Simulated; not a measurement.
# VK3O8C, r2SCAN: a self-consistent calculation at fixed positions

Program: an electronic-structure code (development build), plane waves with its own PAW datasets. The cell is strained, with displaced atoms. It was generated, and needn't be a real material.

## Input

Lengths are in Å, energies in eV and positions fractional. Keys for the starting density, mixing and convergence are left out.

```yaml
crystal:
  lattice:
    - [4.51036568, 4.66703922, -0.02440292]
    - [4.51449172, -4.67103345, 0.01969627]
    - [3.05236003, 0.02095942, -4.65892546]
  atoms:
    - { symbol: V, position: [0.41313872, 0.41716619, 0.80645914] }
    - { symbol: K, position: [0.99082567, 0.99715917, 0.74456197] }
    - { symbol: K, position: [0.76934569, 0.3344599, 0.1396584] }
    - { symbol: K, position: [0.32579036, 0.76812586, 0.17559566] }
    - { symbol: O, position: [0.31358182, 0.30600759, 0.12440049] }
    - { symbol: O, position: [0.66651581, 0.67537754, 0.72460471] }
    - { symbol: O, position: [0.64010886, 0.65408065, 0.34616239] }
    - { symbol: O, position: [0.91615473, 0.91842934, 0.28455003] }
    - { symbol: O, position: [0.4414006, 0.1891449, 0.71730562] }
    - { symbol: O, position: [0.1583382, 0.45015562, 0.68335968] }
    - { symbol: O, position: [0.63055288, 0.23041334, 0.75959709] }
    - { symbol: O, position: [0.2099241, 0.63251544, 0.76431792] }
    - { symbol: C, position: [0.76212791, 0.74354581, 0.42781597] }
kpoints:
  mp_grid: { grid: [3, 3, 4], shift: [0.0, 0.0, 0.5] }
magnetization:
  spin_polarized: false
scf:
  occupations: { method: gaussian, width: 0.04 }
  lower_state_search: "off"
hamiltonian:
  pseudopotentials: { kind: paw }
  xc: r2scan
basis:
  ecutwfc: 500
```

## Result

- Free energy: -12346.1118 eV per cell, -949.7009 eV per atom (its zero depends on the PAW datasets)
- Energy extrapolated to zero smearing: -12346.1118 eV per cell
- Valence electrons: 92
- k-points at the start of the run: 18
- Spin: not polarised

Electrons near each atom are the smooth valence density's integral over a sphere (radii in Å: V 1.40, K 1.40, O 0.95, C 1.06). The spheres may overlap, only waves up to 11 Å⁻¹ are summed, and the values aren't ionic charges.

| Atom | Electrons |
|---|---|
| V 1 | 15.17 |
| K 2 | 7.83 |
| K 3 | 7.85 |
| K 4 | 7.86 |
| O 5 | 5.96 |
| O 6 | 5.85 |
| O 7 | 6.01 |
| O 8 | 6.01 |
| O 9 | 5.93 |
| O 10 | 5.67 |
| O 11 | 5.86 |
| O 12 | 5.68 |
| C 13 | 5.84 |

Long-wave Fourier components of the smooth valence density, as the integral over the cell of the density times exp(-iG·r), in electrons:

| h k l | d, Å | Re | Im |
|---|---|---|---|
| 0 1 0 | 5.886 | -14.4 | -2.30 |
| 1 0 0 | 5.852 | -12.6 | -2.49 |
| 1 0 1 | 4.786 | 6.16 | -15.0 |
| 0 1 1 | 4.757 | 9.19 | -19.3 |
| 1 -1 0 | 4.669 | 18.5 | -0.28 |
| 0 0 1 | 4.657 | 4.48 | 16.4 |
| 1 1 1 | 4.306 | -12.3 | 3.20 |
| 1 1 0 | 3.773 | 11.3 | 15.1 |
| 1 -1 1 | 3.313 | -5.32 | 3.30 |
| 1 -1 -1 | 3.282 | -6.28 | -6.32 |
| 2 0 1 | 3.169 | 7.41 | 22.6 |
| 0 2 1 | 3.162 | 6.26 | 20.3 |
| 0 1 -1 | 3.075 | -13.5 | -1.18 |
| 1 0 -1 | 3.058 | -12.4 | -0.33 |

This state isn't known to be the ground state.
